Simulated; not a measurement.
# PtCoF6, r2SCAN: a self-consistent calculation at fixed positions

Program: an electronic-structure code (development build), plane waves with its own PAW datasets. The cell is a slab in vacuum. It was generated, and needn't be a real material.

## Input

Lengths are in Å, energies in eV and positions fractional. Keys for the starting density, mixing and convergence are left out.

```yaml
crystal:
  lattice:
    - [5.041219, 0.0, 0.0]
    - [-2.405082, -4.391814, 0.0]
    - [0.0, 0.0, 12.753916]
  atoms:
    - { symbol: Pt, position: [0.028419, 0.956441, 0.044342] }
    - { symbol: Co, position: [0.700535, 0.289236, 0.223734] }
    - { symbol: F, position: [0.40782, 0.94824, 0.314955] }
    - { symbol: F, position: [0.669211, 0.626713, 0.317207] }
    - { symbol: F, position: [0.06061, 0.373421, 0.316305] }
    - { symbol: F, position: [0.981788, 0.652372, 0.136948] }
    - { symbol: F, position: [0.777945, 0.029085, 0.140163] }
    - { symbol: F, position: [0.352658, 0.260943, 0.134818] }
kpoints:
  mp_grid: { grid: [4, 4, 1], shift: [0.5, 0.0, 0.0] }
magnetization:
  spin_polarized: true
scf:
  occupations: { method: fermi_dirac }
hamiltonian:
  pseudopotentials: { kind: paw }
  xc: r2scan
basis:
  ecutwfc: 500
```

## Result

- Free energy: -22515.5035 eV per cell, -2814.4379 eV per atom (its zero depends on the PAW datasets)
- Energy extrapolated to zero smearing: -22515.4560 eV per cell
- Valence electrons: 77
- k-points at the start of the run: 8
- Spin: collinear
- Total spin moment of the cell: about 3.0 μB

Electrons near each atom are the smooth valence density's integral over a sphere (radii in Å: Pt 1.40, Co 1.39, F 0.96). The spheres may overlap, only waves up to 11 Å⁻¹ are summed, and the values aren't ionic charges. The spin moments are the program's own, from other spheres that don't overlap.

| Atom | Electrons | Spin moment, μB |
|---|---|---|
| Pt 1 | 17.12 | -0.81 |
| Co 2 | 16.37 | 2.95 |
| F 3 | 6.51 | 0.49 |
| F 4 | 6.49 | 0.51 |
| F 5 | 6.52 | 0.48 |
| F 6 | 6.80 | -0.05 |
| F 7 | 6.80 | -0.03 |
| F 8 | 6.73 | -0.07 |

Long-wave Fourier components of the smooth valence density, as the integral over the cell of the density times exp(-iG·r), in electrons:

| h k l | d, Å | Re | Im |
|---|---|---|---|
| 0 0 1 | 12.754 | 24.2 | -56.0 |
| 0 0 2 | 6.377 | -17.8 | -18.2 |
| 1 0 0 | 4.422 | 10.3 | 12.5 |
| 0 1 0 | 4.392 | 9.11 | -10.2 |
| 1 -1 0 | 4.322 | 0.22 | -13.5 |
| 0 0 3 | 4.251 | 4.24 | -1.77 |
| 1 0 1 | 4.178 | 28.7 | 1.08 |
| 1 0 -1 | 4.178 | 1.59 | 0.92 |
| 0 1 1 | 4.152 | 2.20 | -0.36 |
| 0 1 -1 | 4.152 | 26.4 | -1.65 |
| 1 -1 1 | 4.094 | 3.60 | -0.82 |
| 1 -1 -1 | 4.094 | 20.2 | -18.5 |
| 1 0 2 | 3.634 | 19.8 | -24.1 |
| 1 0 -2 | 3.634 | 10.4 | -4.03 |

This state isn't known to be the ground state.
